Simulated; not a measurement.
# Zn2Pb2Ba2Cu, HSE06: a self-consistent calculation at fixed positions

Program: an electronic-structure code (development build), plane waves with its own PAW datasets. The cell is a crystal's, with a point defect. It was generated, and needn't be a real material.

## Input

Lengths are in Å, energies in eV and positions fractional. Keys for the starting density, mixing and convergence are left out.

```yaml
crystal:
  lattice:
    - [4.96845, -0.103105, 0.039006]
    - [-2.573516, 4.448192, -0.058102]
    - [0.078987, -0.090255, 10.361507]
  atoms:
    - { symbol: Zn, position: [0.287594, 0.660239, 0.745178] }
    - { symbol: Zn, position: [0.689706, 0.322524, 0.240158] }
    - { symbol: Pb, position: [0.342467, 0.691421, 0.243943] }
    - { symbol: Pb, position: [0.669489, 0.322756, 0.763545] }
    - { symbol: Ba, position: [0.012537, 0.993379, 0.01707] }
    - { symbol: Ba, position: [0.009984, 0.010269, 0.508141] }
    - { symbol: Cu, position: [0.7157, 0.359126, 0.539342] }
kpoints:
  mp_grid: { grid: [3, 3, 1], shift: [0, 0, 0] }
magnetization:
  spin_polarized: false
scf:
  occupations: { method: fermi_dirac }
hamiltonian:
  pseudopotentials: { kind: paw }
  xc: hse06
basis:
  ecutwfc: 420
```

## Result

The hybrid ran on the mesh above. Its free energy and density were then corrected to a 4×4×2 mesh, by adding the change that a PBE run showed between the two meshes.

- Free energy: -48991.8308 eV per cell, -6998.8330 eV per atom (its zero depends on the PAW datasets)
- Valence electrons: 91
- k-points at the start of the run: 5
- Spin: not polarised

Electrons near each atom are the smooth valence density's integral over a sphere (radii in Å: Zn 1.40, Pb 1.40, Ba 1.40, Cu 1.40). The spheres may overlap, only waves up to 11 Å⁻¹ are summed, and the values aren't ionic charges.

| Atom | Electrons |
|---|---|
| Zn 1 | 11.03 |
| Zn 2 | 11.05 |
| Pb 3 | 12.06 |
| Pb 4 | 12.22 |
| Ba 5 | 7.30 |
| Ba 6 | 7.37 |
| Cu 7 | 18.62 |

Long-wave Fourier components of the smooth valence density, as its integral over the cell times exp(-iG·r), in electrons:

| h k l | d, Å | Re | Im |
|---|---|---|---|
| 0 0 1 | 10.359 | -16.1 | 3.98 |
| 0 0 2 | 5.180 | -14.7 | -11.1 |
| 1 -1 0 | 4.400 | -24.5 | -14.1 |
| 0 1 0 | 4.393 | -17.2 | -13.2 |
| 1 0 0 | 4.249 | -9.00 | 15.4 |
| 1 -1 1 | 4.082 | 13.7 | 7.89 |
| 0 1 -1 | 4.070 | 5.30 | 16.1 |
| 0 1 1 | 4.020 | 13.3 | 7.10 |
| 1 -1 -1 | 4.019 | 4.06 | 13.5 |
| 1 0 1 | 3.937 | 0.59 | -13.3 |
| 1 0 -1 | 3.925 | 4.52 | -14.9 |
| 0 0 3 | 3.453 | -15.7 | 9.76 |
| 1 -1 2 | 3.390 | 17.1 | -7.00 |
| 0 1 -2 | 3.379 | 19.2 | -14.2 |

This state isn't known to be the ground state.
